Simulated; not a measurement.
# Ge3Mg3La3, PBE: a self-consistent calculation at fixed positions

Program: an electronic-structure code (development build), plane waves with its own PAW datasets. The cell is a known structure type with other elements put in, then strained and with its atoms displaced. It was generated, and needn't be a real material.

## Input

Lengths are in Å, energies in eV and positions fractional. Keys for the starting density, mixing and convergence are left out.

```yaml
crystal:
  lattice:
    - [7.334535, 0.163861, 0.122411]
    - [-3.52536, 6.420023, -0.035877]
    - [0.074007, 0.017682, 4.49245]
  atoms:
    - { symbol: Ge, position: [0.318784, 0.674431, 0.497063] }
    - { symbol: Ge, position: [0.67653, 0.328638, 0.531867] }
    - { symbol: Ge, position: [0.980541, 0.958046, 0.006371] }
    - { symbol: Mg, position: [0.225329, 0.016777, 0.495465] }
    - { symbol: Mg, position: [0.755367, 0.767048, 0.517481] }
    - { symbol: Mg, position: [0.989683, 0.245673, 0.484219] }
    - { symbol: La, position: [0.575126, 0.013152, 0.974708] }
    - { symbol: La, position: [0.400939, 0.416345, 0.952693] }
    - { symbol: La, position: [0.991576, 0.597772, 0.013389] }
kpoints:
  mp_grid: { grid: [3, 3, 4], shift: [0.5, 0.0, 0.0] }
magnetization:
  spin_polarized: false
scf:
  occupations: { method: fermi_dirac }
  lower_state_search: "off"
hamiltonian:
  pseudopotentials: { kind: paw }
  xc: pbe
basis:
  ecutwfc: 420
```

## Result

- Free energy: -37411.1462 eV per cell, -4156.7940 eV per atom (its zero depends on the PAW datasets)
- Energy extrapolated to zero smearing: -37411.0351 eV per cell
- Valence electrons: 105
- k-points at the start of the run: 19
- Spin: not polarised

Electrons near each atom are the smooth valence density's integral over a sphere (radii in Å: Ge 1.40, Mg 1.40, La 1.40). The spheres may overlap, only waves up to 11 Å⁻¹ are summed, and the values aren't ionic charges.

| Atom | Electrons |
|---|---|
| Ge 1 | 12.98 |
| Ge 2 | 13.07 |
| Ge 3 | 13.07 |
| Mg 4 | 9.02 |
| Mg 5 | 9.02 |
| Mg 6 | 9.03 |
| La 7 | 8.28 |
| La 8 | 8.27 |
| La 9 | 8.37 |

Long-wave Fourier components of the smooth valence density, as its integral over the cell times exp(-iG·r), in electrons:

| h k l | d, Å | Re | Im |
|---|---|---|---|
| 1 0 0 | 6.505 | 6.32 | 1.44 |
| 0 1 0 | 6.497 | 4.70 | 2.39 |
| 1 -1 0 | 6.265 | 2.25 | -2.43 |
| 0 0 1 | 4.490 | -16.6 | 4.00 |
| 1 1 0 | 3.802 | 18.3 | 0.93 |
| 1 0 1 | 3.753 | 4.82 | -3.85 |
| 0 1 1 | 3.706 | 9.83 | 1.87 |
| 1 -1 1 | 3.694 | 11.6 | -2.59 |
| 0 1 -1 | 3.683 | 6.41 | 5.17 |
| 2 -1 0 | 3.663 | 19.4 | 1.56 |
| 1 -2 0 | 3.659 | 19.2 | -9.31 |
| 1 0 -1 | 3.640 | 9.84 | 5.40 |
| 1 -1 -1 | 3.607 | 8.40 | -3.32 |
| 2 0 0 | 3.253 | -1.31 | 2.37 |

This state isn't known to be the ground state.
